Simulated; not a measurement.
# Cs2Cu4Cl6, PBEsol with spin-orbit coupling: a self-consistent calculation at fixed positions

Program: an electronic-structure code (development build), plane waves with its own PAW datasets. The cell is strained, with displaced atoms. It was generated, and needn't be a real material.

## Input

Lengths are in Å, energies in eV and positions fractional. Keys for the starting density, mixing and convergence are left out.

```yaml
crystal:
  lattice:
    - [4.958586, 5.974606, -0.082815]
    - [4.590354, -5.680373, -0.278485]
    - [0.212807, -0.09209, -5.755851]
  atoms:
    - { symbol: Cs, position: [0.712935, 0.334852, 0.749027] }
    - { symbol: Cs, position: [0.292891, 0.659251, 0.24692] }
    - { symbol: Cu, position: [0.818896, 0.815876, 0.974984] }
    - { symbol: Cu, position: [0.165398, 0.156319, 0.501212] }
    - { symbol: Cu, position: [0.172303, 0.16538, 0.974386] }
    - { symbol: Cu, position: [0.832794, 0.819402, 0.50888] }
    - { symbol: Cl, position: [0.104814, 0.908205, 0.761032] }
    - { symbol: Cl, position: [0.910074, 0.105435, 0.249301] }
    - { symbol: Cl, position: [0.600958, 0.830423, 0.759138] }
    - { symbol: Cl, position: [0.387919, 0.159043, 0.241043] }
    - { symbol: Cl, position: [0.838429, 0.607458, 0.254454] }
    - { symbol: Cl, position: [0.177171, 0.420435, 0.775647] }
kpoints:
  mp_grid: { grid: [3, 3, 3], shift: [0.0, 0.5, 0.5] }
magnetization:
  noncollinear: true
  spin_orbit: true
scf:
  occupations: { method: fermi_dirac, width: 0.0304 }
hamiltonian:
  pseudopotentials: { kind: paw_fr }
  xc: pbesol
basis:
  ecutwfc: 420
```

## Result

- Free energy: -43912.1603 eV per cell, -3659.3467 eV per atom (its zero depends on the PAW datasets)
- Energy extrapolated to zero smearing: -43912.1603 eV per cell
- Valence electrons: 136
- k-points at the start of the run: 14
- Spin: spinor wavefunctions, with every site's spin moment under 0.01 μB

Electrons near each atom are the smooth valence density's integral over a sphere (radii in Å: Cs 1.40, Cu 1.40, Cl 1.28). The spheres may overlap, only waves up to 11 Å⁻¹ are summed, and the values aren't ionic charges.

| Atom | Electrons |
|---|---|
| Cs 1 | 6.68 |
| Cs 2 | 6.69 |
| Cu 3 | 18.76 |
| Cu 4 | 18.57 |
| Cu 5 | 18.82 |
| Cu 6 | 18.59 |
| Cl 7 | 6.31 |
| Cl 8 | 6.23 |
| Cl 9 | 6.30 |
| Cl 10 | 6.25 |
| Cl 11 | 6.32 |
| Cl 12 | 6.30 |

Long-wave Fourier components of the smooth valence density, as its integral over the cell times exp(-iG·r), in electrons:

| h k l | d, Å | Re | Im |
|---|---|---|---|
| 1 0 0 | 7.608 | 37.1 | -0.56 |
| 0 1 0 | 7.143 | 32.6 | 2.81 |
| 1 -1 0 | 5.816 | 67.3 | -3.16 |
| 0 0 1 | 5.741 | 1.55 | 6.54 |
| 1 1 0 | 4.757 | -35.4 | -3.47 |
| 1 0 1 | 4.667 | -4.56 | 1.17 |
| 0 1 1 | 4.660 | -2.39 | 1.96 |
| 1 0 -1 | 4.503 | 0.40 | -2.99 |
| 0 1 -1 | 4.311 | -0.18 | -2.96 |
| 1 -1 -1 | 4.162 | 2.89 | -3.49 |
| 1 -1 1 | 4.014 | -3.19 | 7.51 |
| 1 1 1 | 3.808 | -1.79 | -2.61 |
| 2 0 0 | 3.804 | -42.4 | -0.62 |
| 2 -1 0 | 3.674 | 36.4 | -1.66 |

This state isn't known to be the ground state.
